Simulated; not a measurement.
# CoOs2H, PBE +U: a self-consistent calculation at fixed positions

Program: an electronic-structure code (development build), plane waves with its own PAW datasets. The cell is a known structure type with other elements put in, at an estimated volume. It was generated, and needn't be a real material.

## Input

Lengths are in Å, energies in eV and positions fractional. Keys for the starting density, mixing and convergence are left out.

```yaml
crystal:
  lattice:
    - [3.13591795, 0.0, 0.0]
    - [-1.56795898, 2.7157888, 0.0]
    - [-1.56795898, 0.90526293, 4.89103281]
  atoms:
    - { symbol: Co, position: [0.0, 0.0, 0.0], spin: 3.0 }
    - { symbol: Os, position: [0.4051, 0.5949, 0.2153], spin: 2.0 }
    - { symbol: Os, position: [0.5949, 0.4051, 0.7847], spin: 2.0 }
    - { symbol: H, position: [0.5, 0.5, 0.5] }
kpoints:
  mp_grid: { grid: [7, 7, 4], shift: [0.5, 0.5, 0.0] }
magnetization:
  spin_polarized: true
scf:
  occupations: { method: fermi_dirac }
  lower_state_search: "off"
hamiltonian:
  pseudopotentials: { kind: paw }
  xc: pbe
  hubbard:
    projectors: all-electron-ortho-atomic
    sites:
      - { species: Co, l: d, u_eff: 2.34 }
      - { species: Os, l: d, u_eff: 1.79 }
basis:
  ecutwfc: 420
```

## Result

- Free energy: -27894.3821 eV per cell, -6973.5955 eV per atom (its zero depends on the PAW datasets)
- Energy extrapolated to zero smearing: -27894.3334 eV per cell
- Valence electrons: 50
- k-points at the start of the run: 60
- Spin: collinear
- Total spin moment of the cell: about 2.6 μB

Electrons near each atom are the smooth valence density's integral over a sphere (radii in Å: Co 1.39, Os 1.40, H 0.66). The spheres may overlap, only waves up to 11 Å⁻¹ are summed, and the values aren't ionic charges. The spin moments are the program's own, from other spheres that don't overlap.

| Atom | Electrons | Spin moment, μB |
|---|---|---|
| Co 1 | 20.21 | 1.05 |
| Os 2 | 16.05 | 0.22 |
| Os 3 | 16.05 | 0.22 |
| H 4 | 1.24 | 0.01 |

Long-wave Fourier components of the smooth valence density, as its integral over the cell times exp(-iG·r), in electrons:

| h k l | d, Å | Re | Im |
|---|---|---|---|
| 0 0 1 | 4.891 | 19.7 | 0.00 |
| 0 1 0 | 2.670 | -1.96 | 0.00 |
| 1 0 0 | 2.670 | -1.96 | 0.00 |
| 1 -1 -1 | 2.670 | -1.96 | 0.00 |
| 0 1 1 | 2.547 | 17.7 | 0.00 |
| 1 0 -1 | 2.547 | 17.7 | 0.00 |
| 1 -1 0 | 2.547 | 17.7 | 0.00 |
| 0 0 2 | 2.446 | -1.03 | 0.00 |
| 0 1 -1 | 2.183 | 2.05 | 0.00 |
| 1 0 1 | 2.183 | 2.05 | 0.00 |
| 1 -1 -2 | 2.183 | 2.05 | 0.00 |
| 0 1 2 | 1.993 | 19.2 | 0.00 |
| 1 0 -2 | 1.993 | 19.2 | 0.00 |
| 1 -1 1 | 1.993 | 19.2 | 0.00 |

This state isn't known to be the ground state.
